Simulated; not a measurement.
# EuO, PBE with spin-orbit coupling: a self-consistent calculation at fixed positions

Program: an electronic-structure code (development build), plane waves with its own PAW datasets. The cell matches entry 9008633 of the Crystallography Open Database, at 1.019 times its volume per atom.

## Input

Lengths are in Å, energies in eV and positions fractional. Keys for the starting density, mixing and convergence are left out.

```yaml
crystal:
  lattice:
    - [0.0, 2.587968, 2.587968]
    - [2.587968, 0.0, 2.587968]
    - [2.587968, 2.587968, 0.0]
  atoms:
    - { symbol: Eu, position: [0.0, 0.0, 0.0], spin: 7, spin_axis: [0.0, 0.70711, 0.70711] }
    - { symbol: O, position: [0.5, 0.5, 0.5] }
kpoints:
  mp_grid: { grid: [6, 6, 6], shift: [0.0, 0.0, 0.0] }
magnetization:
  noncollinear: true
  spin_orbit: true
scf:
  occupations: { method: fermi_dirac, width: 0.0243 }
hamiltonian:
  pseudopotentials: { kind: paw_fr }
  xc: pbe
basis:
  ecutwfc: 420
```

## Result

- Free energy: -9346.2621 eV per cell, -4673.1311 eV per atom (its zero depends on the PAW datasets)
- Energy extrapolated to zero smearing: -9346.2613 eV per cell
- Valence electrons: 23
- k-points at the start of the run: 46
- Spin: spinor wavefunctions
- Total spin moment of the cell: about (0.0, 4.9, 4.9) μB

Electrons near each atom are the smooth valence density's integral over a sphere (radii in Å: Eu 1.40, O 0.95). The spheres may overlap, only waves up to 11 Å⁻¹ are summed, and the values aren't ionic charges. The spin moments are the program's own, under a smooth weight round each atom that overlaps its neighbours', so an atom can show some of a neighbour's spin and they needn't add up to the total.

| Atom | Electrons | Spin moment (x, y, z), μB |
|---|---|---|
| Eu 1 | 14.85 | 0.00, 4.50, 4.50 |
| O 2 | 5.60 | 0.00, 0.02, 0.02 |

Long-wave Fourier components of the smooth valence density, as its integral over the cell times exp(-iG·r), in electrons:

| h k l | d, Å | Re | Im |
|---|---|---|---|
| 0 1 0 | 2.988 | 5.20 | 0.00 |
| 1 0 0 | 2.988 | 5.20 | 0.00 |
| 1 1 1 | 2.988 | 5.20 | 0.00 |
| 0 0 1 | 2.988 | 5.20 | 0.00 |
| 0 1 1 | 2.588 | 12.5 | 0.00 |
| 1 0 1 | 2.588 | 12.5 | 0.00 |
| 1 1 0 | 2.588 | 12.5 | 0.00 |
| 0 1 -1 | 1.830 | 7.71 | 0.00 |
| 1 0 -1 | 1.830 | 7.71 | 0.00 |
| 1 1 2 | 1.830 | 7.71 | 0.00 |
| 1 2 1 | 1.830 | 7.71 | 0.00 |
| 1 -1 0 | 1.830 | 7.71 | 0.00 |
| 2 1 1 | 1.830 | 7.70 | 0.00 |
| 0 2 1 | 1.561 | 1.75 | 0.00 |

This state isn't known to be the ground state.
